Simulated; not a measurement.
# Ni2Na2Cd6, r2SCAN: a self-consistent calculation at fixed positions

Program: an electronic-structure code (development build), plane waves with its own PAW datasets. The cell is a known structure type with other elements put in, then strained and with its atoms displaced. It was generated, and needn't be a real material.

## Input

Lengths are in Å, energies in eV and positions fractional. Keys for the starting density, mixing and convergence are left out.

```yaml
crystal:
  lattice:
    - [3.519647, 0.024412, -0.00714]
    - [1.719316, -5.739595, -0.151685]
    - [0.017426, -0.217864, -8.671471]
  atoms:
    - { symbol: Ni, position: [0.972551, 0.02023, 0.996552] }
    - { symbol: Ni, position: [0.033126, 0.974632, 0.506472] }
    - { symbol: Na, position: [0.252041, 0.488225, 0.746338] }
    - { symbol: Na, position: [0.739177, 0.505563, 0.255686] }
    - { symbol: Cd, position: [0.948872, 0.132946, 0.752609] }
    - { symbol: Cd, position: [0.101537, 0.832239, 0.249622] }
    - { symbol: Cd, position: [0.630138, 0.746337, 0.954427] }
    - { symbol: Cd, position: [0.409822, 0.250463, 0.463442] }
    - { symbol: Cd, position: [0.370933, 0.236135, 0.054277] }
    - { symbol: Cd, position: [0.640922, 0.754682, 0.567507] }
kpoints:
  mp_grid: { grid: [5, 3, 2], shift: [0.0, 0.5, 0.0] }
magnetization:
  spin_polarized: false
scf:
  occupations: { method: fermi_dirac }
  lower_state_search: "off"
hamiltonian:
  pseudopotentials: { kind: paw }
  xc: r2scan
basis:
  ecutwfc: 500
```

## Result

- Free energy: -64270.7724 eV per cell, -6427.0772 eV per atom (its zero depends on the PAW datasets)
- Energy extrapolated to zero smearing: -64270.7033 eV per cell
- Valence electrons: 174
- k-points at the start of the run: 16
- Spin: not polarised

Electrons near each atom are the smooth valence density's integral over a sphere (radii in Å: Ni 1.38, Na 1.40, Cd 1.40). The spheres may overlap, only waves up to 11 Å⁻¹ are summed, and the values aren't ionic charges.

| Atom | Electrons |
|---|---|
| Ni 1 | 18.63 |
| Ni 2 | 18.48 |
| Na 3 | 8.57 |
| Na 4 | 8.58 |
| Cd 5 | 19.12 |
| Cd 6 | 18.95 |
| Cd 7 | 18.94 |
| Cd 8 | 18.95 |
| Cd 9 | 19.10 |
| Cd 10 | 19.16 |

Long-wave Fourier components of the smooth valence density, as its integral over the cell times exp(-iG·r), in electrons:

| h k l | d, Å | Re | Im |
|---|---|---|---|
| 0 0 1 | 8.663 | 0.18 | 3.58 |
| 0 1 0 | 5.746 | 39.0 | 2.53 |
| 0 1 1 | 4.905 | 8.14 | 0.23 |
| 0 1 -1 | 4.680 | -5.34 | -6.92 |
| 0 0 2 | 4.332 | 35.4 | -6.36 |
| 0 1 2 | 3.547 | 27.8 | -5.46 |
| 1 0 0 | 3.378 | 12.0 | -1.06 |
| 0 1 -2 | 3.377 | 25.5 | -1.82 |
| 1 1 0 | 3.352 | 13.7 | 0.96 |
| 1 0 -1 | 3.159 | 13.2 | 0.15 |
| 1 1 1 | 3.146 | 8.56 | -5.97 |
| 1 0 1 | 3.136 | -9.80 | 5.80 |
| 1 1 -1 | 3.106 | -12.9 | -1.20 |
| 0 0 3 | 2.888 | 1.91 | 5.45 |

This state isn't known to be the ground state.
